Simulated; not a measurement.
# Ba3Bi3Na3, PBE: a self-consistent calculation at fixed positions

Program: an electronic-structure code (development build), plane waves with its own PAW datasets. The cell is strained, with displaced atoms. It was generated, and needn't be a real material.

## Input

Lengths are in Å, energies in eV and positions fractional. Keys for the starting density, mixing and convergence are left out.

```yaml
crystal:
  lattice:
    - [4.418049, 7.21019, -0.2188]
    - [-4.00174, 6.969834, -0.342004]
    - [0.07301, -0.191871, 4.976826]
  atoms:
    - { symbol: Ba, position: [0.413404, 0.58207, 0.973759] }
    - { symbol: Ba, position: [0.581783, 0.990452, 0.99394] }
    - { symbol: Ba, position: [0.003636, 0.412946, 0.028508] }
    - { symbol: Bi, position: [0.011883, 0.020038, 0.997691] }
    - { symbol: Na, position: [0.239175, 0.004427, 0.485867] }
    - { symbol: Na, position: [0.008382, 0.753275, 0.464157] }
    - { symbol: Na, position: [0.786718, 0.214007, 0.475409] }
    - { symbol: Bi, position: [0.662521, 0.664503, 0.495431] }
    - { symbol: Bi, position: [0.330184, 0.353915, 0.482185] }
kpoints:
  mp_grid: { grid: [3, 3, 4], shift: [0.5, 0.0, 0.5] }
magnetization:
  spin_polarized: false
scf:
  occupations: { method: fermi_dirac }
  lower_state_search: "off"
hamiltonian:
  pseudopotentials: { kind: paw }
  xc: pbe
basis:
  ecutwfc: 420
```

## Result

- Free energy: -59503.3724 eV per cell, -6611.4858 eV per atom (its zero depends on the PAW datasets)
- Energy extrapolated to zero smearing: -59503.3716 eV per cell
- Valence electrons: 102
- k-points at the start of the run: 18
- Spin: not polarised

Electrons near each atom are the smooth valence density's integral over a sphere (radii in Å: Ba 1.40, Bi 1.40, Na 1.40). The spheres may overlap, only waves up to 11 Å⁻¹ are summed, and the values aren't ionic charges.

| Atom | Electrons |
|---|---|
| Ba 1 | 7.42 |
| Ba 2 | 7.39 |
| Ba 3 | 7.43 |
| Bi 4 | 13.05 |
| Na 5 | 8.35 |
| Na 6 | 8.33 |
| Na 7 | 8.34 |
| Bi 8 | 13.03 |
| Bi 9 | 13.05 |

Long-wave Fourier components of the smooth valence density, as the integral over the cell of the density times exp(-iG·r), in electrons:

| h k l | d, Å | Re | Im |
|---|---|---|---|
| 1 0 0 | 7.421 | 4.84 | -2.37 |
| 1 1 0 | 7.065 | 4.66 | -2.59 |
| 0 1 0 | 7.042 | 2.83 | -0.57 |
| 0 0 1 | 4.963 | -15.8 | -4.97 |
| 1 1 -1 | 4.222 | 6.23 | -3.42 |
| 2 1 0 | 4.217 | 20.8 | 0.52 |
| 1 -1 0 | 4.203 | 19.3 | 1.41 |
| 0 1 -1 | 4.191 | 10.6 | -2.12 |
| 1 0 -1 | 4.150 | 7.98 | 2.76 |
| 1 0 1 | 4.102 | 7.71 | -3.15 |
| 1 2 0 | 4.008 | 17.7 | -10.0 |
| 0 1 1 | 3.935 | 7.78 | -1.41 |
| 1 1 1 | 3.918 | 8.06 | -1.32 |
| 2 0 0 | 3.711 | 3.00 | -0.49 |

This state isn't known to be the ground state.
